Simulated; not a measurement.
# Cs3AlF6, r2SCAN: a self-consistent calculation at fixed positions

Program: an electronic-structure code (development build), plane waves with its own PAW datasets. The cell is disordered. It was generated, and needn't be a real material.

## Input

Lengths are in Å, energies in eV and positions fractional. Keys for the starting density, mixing and convergence are left out.

```yaml
crystal:
  lattice:
    - [5.56478, -0.096026, -0.366431]
    - [-0.245171, 6.045282, 0.838786]
    - [0.067066, -0.376103, 6.567731]
  atoms:
    - { symbol: Cs, position: [0.765317, 0.818439, 0.521298] }
    - { symbol: Cs, position: [0.423669, 0.700694, 0.032653] }
    - { symbol: Cs, position: [0.969959, 0.291653, 0.808] }
    - { symbol: Al, position: [0.074136, 0.222085, 0.288326] }
    - { symbol: F, position: [0.797209, 0.424531, 0.163899] }
    - { symbol: F, position: [0.362307, 0.223771, 0.082799] }
    - { symbol: F, position: [0.908004, 0.851696, 0.112507] }
    - { symbol: F, position: [0.515066, 0.068106, 0.773643] }
    - { symbol: F, position: [0.009505, 0.600371, 0.251809] }
    - { symbol: F, position: [0.440594, 0.387345, 0.667703] }
kpoints:
  mp_grid: { grid: [3, 3, 3], shift: [0.0, 0.5, 0.0] }
magnetization:
  spin_polarized: false
scf:
  occupations: { method: fermi_dirac, width: 0.0772 }
  lower_state_search: "off"
hamiltonian:
  pseudopotentials: { kind: paw }
  xc: r2scan
basis:
  ecutwfc: 500
```

## Result

- Free energy: -22455.0743 eV per cell, -2245.5074 eV per atom (its zero depends on the PAW datasets)
- Energy extrapolated to zero smearing: -22454.9771 eV per cell
- Valence electrons: 72
- k-points at the start of the run: 14
- Spin: not polarised

Electrons near each atom are the smooth valence density's integral over a sphere (radii in Å: Cs 1.40, Al 1.40, F 0.96). The spheres may overlap, only waves up to 11 Å⁻¹ are summed, and the values aren't ionic charges.

| Atom | Electrons |
|---|---|
| Cs 1 | 6.71 |
| Cs 2 | 6.72 |
| Cs 3 | 6.72 |
| Al 4 | 1.61 |
| F 5 | 6.69 |
| F 6 | 6.65 |
| F 7 | 6.66 |
| F 8 | 6.64 |
| F 9 | 6.67 |
| F 10 | 6.61 |

Long-wave Fourier components of the smooth valence density, as its integral over the cell times exp(-iG·r), in electrons:

| h k l | d, Å | Re | Im |
|---|---|---|---|
| 0 0 1 | 6.550 | 14.1 | -3.45 |
| 0 1 0 | 6.077 | -5.81 | -3.51 |
| 1 0 0 | 5.559 | -0.69 | 6.42 |
| 0 1 1 | 4.636 | 11.9 | 4.90 |
| 1 0 -1 | 4.345 | -3.64 | 11.9 |
| 0 1 -1 | 4.293 | -11.4 | -10.2 |
| 1 -1 0 | 4.234 | 2.79 | -7.06 |
| 1 0 1 | 4.138 | 3.56 | -19.7 |
| 1 1 0 | 3.980 | -12.2 | 9.48 |
| 1 -1 -1 | 3.714 | 5.65 | -3.90 |
| 1 1 1 | 3.424 | -0.87 | -1.72 |
| 1 -1 1 | 3.417 | -11.9 | -2.49 |
| 1 1 -1 | 3.379 | 1.20 | -5.62 |
| 0 0 2 | 3.275 | -9.34 | -18.6 |

This state isn't known to be the ground state.
